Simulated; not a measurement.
# Ag2Bi2Ba2, a composed functional: a self-consistent calculation at fixed positions

Program: an electronic-structure code (development build), plane waves with its own PAW datasets. The cell is a known structure type with other elements put in, at an estimated volume. It was generated, and needn't be a real material.

## Input

Lengths are in Å, energies in eV and positions fractional. Keys for the starting density, mixing and convergence are left out.

```yaml
crystal:
  lattice:
    - [4.90529, 0.0, 0.0]
    - [-2.452645, 4.24811, 0.0]
    - [0.0, 0.0, 9.796049]
  atoms:
    - { symbol: Ag, position: [0.3333, 0.6667, 0.75] }
    - { symbol: Ag, position: [0.6666, 0.3333, 0.25] }
    - { symbol: Bi, position: [0.3333, 0.6667, 0.25] }
    - { symbol: Bi, position: [0.6666, 0.3333, 0.75] }
    - { symbol: Ba, position: [0.0, 0.0, 0.0] }
    - { symbol: Ba, position: [0.0, 0.0, 0.5] }
kpoints:
  mp_grid: { grid: [3, 3, 1], shift: [0, 0, 0] }
magnetization:
  spin_polarized: false
scf:
  occupations: { method: cold, width: 0.0953 }
hamiltonian:
  pseudopotentials: { kind: paw }
  xc:
    exchange: pbe
    correlation: pbe
    exx: { coeff: 0.192, omega: 0.135 }
basis:
  ecutwfc: 420
```

## Result

The hybrid ran on the mesh above. Its free energy and density were then corrected to a 4×4×2 mesh, by adding the change that a PBE run showed between the two meshes.

- Free energy: -51895.8056 eV per cell, -8649.3009 eV per atom (its zero depends on the PAW datasets)
- Valence electrons: 88
- k-points at the start of the run: 4
- Spin: not polarised

Electrons near each atom are the smooth valence density's integral over a sphere (radii in Å: Ag 1.40, Bi 1.40, Ba 1.40). The spheres may overlap, only waves up to 11 Å⁻¹ are summed, and the values aren't ionic charges.

| Atom | Electrons |
|---|---|
| Ag 1 | 18.08 |
| Ag 2 | 18.08 |
| Bi 3 | 12.98 |
| Bi 4 | 12.98 |
| Ba 5 | 7.32 |
| Ba 6 | 7.32 |

Long-wave Fourier components of the smooth valence density, as its integral over the cell times exp(-iG·r), in electrons:

| h k l | d, Å | Re | Im |
|---|---|---|---|
| 0 0 2 | 4.898 | -43.0 | 0.00 |
| 0 1 0 | 4.248 | -15.1 | 0.00 |
| 1 0 0 | 4.248 | -15.1 | -0.01 |
| 1 -1 0 | 4.248 | -15.1 | -0.01 |
| 0 1 1 | 3.897 | -8.07 | 0.00 |
| 0 1 -1 | 3.897 | 8.07 | 0.00 |
| 1 0 1 | 3.897 | 8.06 | 0.00 |
| 1 0 -1 | 3.897 | -8.06 | 0.00 |
| 1 -1 1 | 3.897 | -8.06 | 0.00 |
| 1 -1 -1 | 3.897 | 8.06 | 0.00 |
| 0 1 2 | 3.209 | 29.3 | 0.00 |
| 0 1 -2 | 3.209 | 29.3 | 0.00 |
| 1 0 2 | 3.209 | 29.4 | 0.01 |
| 1 0 -2 | 3.209 | 29.4 | 0.01 |

This state isn't known to be the ground state.
